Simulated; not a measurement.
# AsGe, a composed functional: a self-consistent calculation at fixed positions

Program: an electronic-structure code (development build), plane waves with its own PAW datasets. The cell matches entry 1528444 of the Crystallography Open Database, at 1.017 times its volume per atom.

## Input

Lengths are in Å, energies in eV and positions fractional. Keys for the starting density, mixing and convergence are left out.

```yaml
crystal:
  lattice:
    - [0.0, 3.735599, 0.0]
    - [3.735599, 0.0, 0.0]
    - [1.8678, 1.8678, -2.932169]
  atoms:
    - { symbol: As, position: [0.414, 0.414, 0.172] }
    - { symbol: Ge, position: [0.0, 0.0, 0.0] }
kpoints:
  mp_grid: { grid: [6, 6, 6], shift: [0.0, 0.0, 0.0] }
magnetization:
  spin_polarized: false
scf:
  occupations: { method: methfessel_paxton, width: 0.0501 }
  lower_state_search: "off"
hamiltonian:
  pseudopotentials: { kind: paw }
  xc: { exchange: rpbe, correlation: pbe }
basis:
  ecutwfc: 420
```

## Result

- Free energy: -9162.4537 eV per cell, -4581.2268 eV per atom (its zero depends on the PAW datasets)
- Energy extrapolated to zero smearing: -9162.4534 eV per cell
- Valence electrons: 29
- k-points at the start of the run: 30
- Spin: not polarised

Electrons near each atom are the smooth valence density's integral over a sphere (radii in Å: As 1.40, Ge 1.40). The spheres may overlap, only waves up to 11 Å⁻¹ are summed, and the values aren't ionic charges.

| Atom | Electrons |
|---|---|
| As 1 | 14.09 |
| Ge 2 | 12.90 |

Long-wave Fourier components of the smooth valence density, as its integral over the cell times exp(-iG·r), in electrons:

| h k l | d, Å | Re | Im |
|---|---|---|---|
| 0 1 0 | 3.151 | 1.01 | -5.32 |
| 1 0 0 | 3.151 | 1.01 | -5.32 |
| 0 1 1 | 3.151 | 1.01 | 5.32 |
| 1 0 1 | 3.151 | 1.01 | 5.32 |
| 0 0 1 | 2.932 | 14.2 | -8.75 |
| 1 1 1 | 2.642 | 18.1 | 0.00 |
| 1 -1 0 | 2.642 | 18.1 | 0.00 |
| 1 1 0 | 1.962 | 10.4 | 6.15 |
| 1 1 2 | 1.962 | 10.4 | -6.15 |
| 1 -1 1 | 1.962 | 10.4 | -6.15 |
| 1 -1 -1 | 1.962 | 10.4 | 6.15 |
| 0 2 1 | 1.868 | 13.5 | 0.00 |
| 2 0 1 | 1.868 | 13.5 | 0.00 |
| 0 1 -1 | 1.732 | 6.69 | -6.02 |

This state isn't known to be the ground state.
